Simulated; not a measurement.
# Cd2Cu2F8, PBE: a self-consistent calculation at fixed positions

Program: an electronic-structure code (development build), plane waves with its own PAW datasets. The cell is a slab in vacuum. It was generated, and needn't be a real material.

## Input

Lengths are in Å, energies in eV and positions fractional. Keys for the starting density, mixing and convergence are left out.

```yaml
crystal:
  lattice:
    - [7.869374, 0.0, 0.0]
    - [0.093311, -6.488194, 0.0]
    - [0.0, 0.0, 10.336438]
  atoms:
    - { symbol: Cd, position: [0.222817, 0.513118, 0.017126], spin: 0.0 }
    - { symbol: Cd, position: [0.722123, 0.522731, 0.017814], spin: 0.0 }
    - { symbol: Cu, position: [0.477455, 0.021908, 0.018872], spin: 1.0 }
    - { symbol: Cu, position: [0.965395, 0.019273, 0.016415], spin: 1.0 }
    - { symbol: F, position: [0.484222, 0.96758, 0.212046], spin: 0.0 }
    - { symbol: F, position: [0.159931, 0.860122, 0.094294], spin: 0.0 }
    - { symbol: F, position: [0.995177, 0.056532, 0.295072], spin: 0.0 }
    - { symbol: F, position: [0.79853, 0.845268, 0.099303], spin: 0.0 }
    - { symbol: F, position: [0.307017, 0.517788, 0.247884], spin: 0.0 }
    - { symbol: F, position: [0.98072, 0.406967, 0.139907], spin: 0.0 }
    - { symbol: F, position: [0.666712, 0.514316, 0.247805], spin: 0.0 }
    - { symbol: F, position: [0.477477, 0.313172, 0.054117], spin: 0.0 }
kpoints:
  mp_grid: { grid: [3, 3, 1], shift: [0.0, 0.0, 0.0] }
magnetization:
  spin_polarized: true
scf:
  occupations: { method: fermi_dirac }
hamiltonian:
  pseudopotentials: { kind: paw }
  xc: pbe
basis:
  ecutwfc: 420
```

## Result

- Free energy: -36210.2001 eV per cell, -3017.5167 eV per atom (its zero depends on the PAW datasets)
- Energy extrapolated to zero smearing: -36209.9986 eV per cell
- Valence electrons: 134
- k-points at the start of the run: 5
- Spin: collinear
- Total spin moment of the cell: about 2.6 μB

Electrons near each atom are the smooth valence density's integral over a sphere (radii in Å: Cd 1.40, Cu 1.40, F 0.96). The spheres may overlap, only waves up to 11 Å⁻¹ are summed, and the values aren't ionic charges. The spin moments are the program's own, from other spheres that don't overlap.

| Atom | Electrons | Spin moment, μB |
|---|---|---|
| Cd 1 | 18.36 | -0.01 |
| Cd 2 | 18.37 | -0.01 |
| Cu 3 | 18.15 | 0.27 |
| Cu 4 | 18.16 | 0.24 |
| F 5 | 6.49 | 0.29 |
| F 6 | 6.58 | 0.04 |
| F 7 | 6.34 | 0.75 |
| F 8 | 6.59 | 0.04 |
| F 9 | 6.42 | 0.47 |
| F 10 | 6.52 | 0.03 |
| F 11 | 6.43 | 0.45 |
| F 12 | 6.62 | 0.02 |

Long-wave Fourier components of the smooth valence density, as its integral over the cell times exp(-iG·r), in electrons:

| h k l | d, Å | Re | Im |
|---|---|---|---|
| 0 0 1 | 10.336 | 96.0 | -51.7 |
| 1 0 0 | 7.869 | -0.38 | 0.99 |
| 0 1 0 | 6.488 | -1.19 | 0.74 |
| 1 0 1 | 6.261 | -1.00 | 1.24 |
| 1 0 -1 | 6.261 | -1.24 | 1.15 |
| 0 1 1 | 5.495 | 1.58 | 2.52 |
| 0 1 -1 | 5.495 | -1.54 | -0.39 |
| 0 0 2 | 5.168 | 50.3 | -37.5 |
| 1 1 0 | 5.042 | 3.66 | 3.82 |
| 1 -1 0 | 4.971 | 7.29 | -1.70 |
| 1 1 1 | 4.531 | -5.97 | 5.22 |
| 1 1 -1 | 4.531 | -1.04 | 11.1 |
| 1 -1 1 | 4.480 | 2.37 | -9.75 |
| 1 -1 -1 | 4.480 | -1.50 | -2.55 |

This state isn't known to be the ground state.
